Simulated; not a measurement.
# MnGa6Tm2, PBE: a self-consistent calculation at fixed positions

Program: an electronic-structure code (development build), plane waves with its own PAW datasets. The cell is a known structure type with other elements put in, then strained and with its atoms displaced. It was generated, and needn't be a real material.

## Input

Lengths are in Å, energies in eV and positions fractional. Keys for the starting density, mixing and convergence are left out.

```yaml
crystal:
  lattice:
    - [-0.006534, 4.362253, 4.256229]
    - [4.24401, 0.021242, 4.228453]
    - [4.277012, 4.36748, -0.01176]
  atoms:
    - { symbol: Mn, position: [0.519592, 0.489226, 0.497161] }
    - { symbol: Ga, position: [0.74273, 0.241318, 0.220396] }
    - { symbol: Ga, position: [0.218432, 0.776188, 0.208381] }
    - { symbol: Ga, position: [0.209168, 0.790786, 0.784629] }
    - { symbol: Ga, position: [0.818602, 0.246947, 0.763027] }
    - { symbol: Ga, position: [0.23553, 0.219748, 0.793426] }
    - { symbol: Ga, position: [0.797418, 0.752498, 0.243874] }
    - { symbol: Tm, position: [0.226144, 0.273702, 0.225471] }
    - { symbol: Tm, position: [0.752599, 0.756003, 0.753973] }
kpoints:
  mp_grid: { grid: [4, 4, 4], shift: [0.0, 0.5, 0.0] }
magnetization:
  spin_polarized: false
scf:
  occupations: { method: fermi_dirac }
  lower_state_search: "off"
hamiltonian:
  pseudopotentials: { kind: paw }
  xc: pbe
basis:
  ecutwfc: 420
```

## Result

- Free energy: -52422.6889 eV per cell, -5824.7432 eV per atom (its zero depends on the PAW datasets)
- Energy extrapolated to zero smearing: -52422.2941 eV per cell
- Valence electrons: 139
- k-points at the start of the run: 32
- Spin: not polarised

Electrons near each atom are the smooth valence density's integral over a sphere (radii in Å: Mn 1.40, Ga 1.40, Tm 1.40). The spheres may overlap, only waves up to 11 Å⁻¹ are summed, and the values aren't ionic charges.

| Atom | Electrons |
|---|---|
| Mn 1 | 14.82 |
| Ga 2 | 12.31 |
| Ga 3 | 12.26 |
| Ga 4 | 12.30 |
| Ga 5 | 12.28 |
| Ga 6 | 12.33 |
| Ga 7 | 12.33 |
| Tm 8 | 21.02 |
| Tm 9 | 20.99 |

Long-wave Fourier components of the smooth valence density, as its integral over the cell times exp(-iG·r), in electrons:

| h k l | d, Å | Re | Im |
|---|---|---|---|
| 0 0 1 | 4.971 | 2.18 | -0.14 |
| 1 0 0 | 4.963 | 3.79 | 0.92 |
| 1 1 1 | 4.952 | -0.39 | -0.76 |
| 0 1 0 | 4.920 | -7.42 | -0.98 |
| 1 0 1 | 4.354 | -1.04 | -7.50 |
| 0 1 1 | 4.264 | -2.11 | 4.20 |
| 1 1 0 | 4.248 | -3.45 | -2.21 |
| 1 1 2 | 3.056 | 27.4 | -1.71 |
| 2 1 1 | 3.046 | 28.8 | 12.0 |
| 1 -1 0 | 3.037 | 25.3 | -4.15 |
| 0 1 -1 | 3.035 | 24.9 | -6.71 |
| 1 0 -1 | 3.023 | 25.4 | -8.27 |
| 1 2 1 | 2.995 | 24.6 | -2.45 |
| 2 1 2 | 2.619 | -5.63 | 4.32 |

This state isn't known to be the ground state.
